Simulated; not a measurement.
# Bi4Cd4I4Se8, PBEsol: a self-consistent calculation at fixed positions

Program: an electronic-structure code (development build), plane waves with its own PAW datasets. The cell is a slab in vacuum. It was generated, and needn't be a real material.

## Input

Lengths are in Å, energies in eV and positions fractional. Keys for the starting density, mixing and convergence are left out.

```yaml
crystal:
  lattice:
    - [4.228596, 0.0, 0.0]
    - [-2.47612, 6.801666, 0.0]
    - [0.0, 0.0, 36.81072817]
  atoms:
    - { symbol: Bi, position: [0.375919, 0.610359, 0.29619294] }
    - { symbol: Bi, position: [0.430661, 0.638693, 0.57101638] }
    - { symbol: Bi, position: [0.737134, 0.391864, 0.39572746] }
    - { symbol: Bi, position: [0.934855, 0.496539, 0.68262256] }
    - { symbol: Cd, position: [0.061681, 0.028124, 0.34238051] }
    - { symbol: Cd, position: [0.22267, 0.103423, 0.63148919] }
    - { symbol: Cd, position: [0.17315, 0.067557, 0.48834799] }
    - { symbol: Cd, position: [0.316673, 0.092564, 0.76908906] }
    - { symbol: I, position: [0.47586, 0.795199, 0.46618595] }
    - { symbol: I, position: [0.631591, 0.792201, 0.75534944] }
    - { symbol: I, position: [0.651008, 0.29688, 0.23091095] }
    - { symbol: I, position: [0.795608, 0.304108, 0.51253057] }
    - { symbol: Se, position: [0.951233, 0.873702, 0.28260712] }
    - { symbol: Se, position: [0.075179, 0.878331, 0.55691602] }
    - { symbol: Se, position: [0.140829, 0.198279, 0.41522846] }
    - { symbol: Se, position: [0.307415, 0.286496, 0.70291868] }
    - { symbol: Se, position: [0.420763, 0.740073, 0.36585958] }
    - { symbol: Se, position: [0.626984, 0.81212, 0.64373672] }
    - { symbol: Se, position: [0.698687, 0.31303, 0.32510291] }
    - { symbol: Se, position: [0.85768, 0.368758, 0.61320869] }
kpoints:
  mp_grid: { grid: [5, 3, 1], shift: [0.0, 0.5, 0.0] }
magnetization:
  spin_polarized: false
scf:
  occupations: { method: fermi_dirac }
  lower_state_search: "off"
hamiltonian:
  pseudopotentials: { kind: paw }
  xc: pbesol
efield:
  axis: 3
  dipole_correction: true
basis:
  ecutwfc: 420
```

## Result

- Free energy: -154831.0794 eV per cell, -7741.5540 eV per atom (its zero depends on the PAW datasets)
- Energy extrapolated to zero smearing: -154830.9283 eV per cell
- Valence electrons: 336
- k-points at the start of the run: 8
- Spin: not polarised

Electrons near each atom are the smooth valence density's integral over a sphere (radii in Å: Bi 1.40, Cd 1.40, I 1.40, Se 1.40). The spheres may overlap, only waves up to 11 Å⁻¹ are summed, and the values aren't ionic charges.

| Atom | Electrons |
|---|---|
| Bi 1 | 12.73 |
| Bi 2 | 12.67 |
| Bi 3 | 12.84 |
| Bi 4 | 12.76 |
| Cd 5 | 18.69 |
| Cd 6 | 18.57 |
| Cd 7 | 18.69 |
| Cd 8 | 18.56 |
| I 9 | 15.08 |
| I 10 | 15.05 |
| I 11 | 14.94 |
| I 12 | 15.12 |
| Se 13 | 15.03 |
| Se 14 | 14.98 |
| Se 15 | 15.11 |
| Se 16 | 15.05 |
| Se 17 | 14.89 |
| Se 18 | 14.87 |
| Se 19 | 14.94 |
| Se 20 | 14.96 |

Long-wave Fourier components of the smooth valence density, as its integral over the cell times exp(-iG·r), in electrons:

| h k l | d, Å | Re | Im |
|---|---|---|---|
| 0 0 1 | 36.811 | -185 | 4.78 |
| 0 0 2 | 18.405 | -39.8 | 5.62 |
| 0 0 3 | 12.270 | 63.4 | -0.82 |
| 0 0 4 | 9.203 | 10.3 | -22.0 |
| 0 0 5 | 7.362 | -12.6 | 14.1 |
| 0 1 0 | 6.802 | 33.4 | -25.1 |
| 0 1 1 | 6.688 | -20.8 | 18.6 |
| 0 1 -1 | 6.688 | -15.7 | 1.57 |
| 0 1 2 | 6.380 | 4.64 | 19.8 |
| 0 1 -2 | 6.380 | 6.54 | -9.41 |
| 0 0 6 | 6.135 | 5.97 | 23.6 |
| 0 1 3 | 5.949 | -31.8 | -15.5 |
| 0 1 -3 | 5.949 | -5.89 | 16.1 |
| 0 1 4 | 5.470 | 53.3 | -15.5 |

This state isn't known to be the ground state.
